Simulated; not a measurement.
# F6FeSn, r2SCAN with spin-orbit coupling: a self-consistent calculation at fixed positions

Program: an electronic-structure code (development build), plane waves with its own PAW datasets. The cell is a known structure type with other elements put in, at an estimated volume. It was generated, and needn't be a real material.

## Input

Lengths are in Å, energies in eV and positions fractional. Keys for the starting density, mixing and convergence are left out.

```yaml
crystal:
  lattice:
    - [5.057507, 0.0, 0.0]
    - [-2.457857, 4.474514, 0.0]
    - [0.066873, -2.668457, 4.77845]
  atoms:
    - { symbol: F, position: [0.2508, 0.8537, 0.7367] }
    - { symbol: F, position: [0.7492, 0.1463, 0.2633] }
    - { symbol: F, position: [0.5758, 0.4399, 0.7232] }
    - { symbol: F, position: [0.4242, 0.5601, 0.2768] }
    - { symbol: F, position: [0.8644, 0.1243, 0.7376] }
    - { symbol: F, position: [0.1356, 0.8757, 0.2624] }
    - { symbol: Fe, position: [0.0, 0.0, 0.0] }
    - { symbol: Sn, position: [0.5, 0.0, 0.5] }
kpoints:
  mp_grid: { grid: [4, 5, 4], shift: [0.5, 0.0, 0.0] }
magnetization:
  noncollinear: true
  spin_orbit: true
scf:
  occupations: { method: fermi_dirac }
hamiltonian:
  pseudopotentials: { kind: paw_fr }
  xc: r2scan
basis:
  ecutwfc: 500
```

## Result

- Free energy: -15371.7172 eV per cell, -1921.4647 eV per atom (its zero depends on the PAW datasets)
- Energy extrapolated to zero smearing: -15371.7162 eV per cell
- Valence electrons: 72
- k-points at the start of the run: 40
- Spin: spinor wavefunctions, with every site's spin moment under 0.01 μB

Electrons near each atom are the smooth valence density's integral over a sphere (radii in Å: F 0.96, Fe 1.40, Sn 1.40). The spheres may overlap, only waves up to 11 Å⁻¹ are summed, and the values aren't ionic charges.

| Atom | Electrons |
|---|---|
| F 1 | 6.79 |
| F 2 | 6.79 |
| F 3 | 6.79 |
| F 4 | 6.79 |
| F 5 | 6.79 |
| F 6 | 6.79 |
| Fe 7 | 15.19 |
| Sn 8 | 13.44 |

Long-wave Fourier components of the smooth valence density, as its integral over the cell times exp(-iG·r), in electrons:

| h k l | d, Å | Re | Im |
|---|---|---|---|
| 0 0 1 | 4.778 | -1.28 | 0.00 |
| 1 0 0 | 4.294 | 0.09 | 0.00 |
| 1 -1 0 | 4.197 | 0.54 | 0.00 |
| 0 1 -1 | 4.186 | 0.28 | 0.00 |
| 0 1 0 | 3.907 | 26.8 | 0.00 |
| 1 -1 1 | 3.712 | 25.3 | 0.00 |
| 1 0 -1 | 3.681 | 25.1 | 0.00 |
| 1 0 1 | 2.860 | 17.6 | 0.00 |
| 1 -1 -1 | 2.789 | 14.3 | 0.00 |
| 0 1 -2 | 2.709 | 14.6 | 0.00 |
| 1 1 -1 | 2.581 | 8.05 | 0.00 |
| 1 -2 1 | 2.549 | 0.73 | 0.00 |
| 2 -1 0 | 2.528 | 1.09 | 0.00 |
| 0 1 1 | 2.488 | 6.54 | 0.00 |

A later search on this cell and these settings reached a lower state, so the state above isn't the ground state.
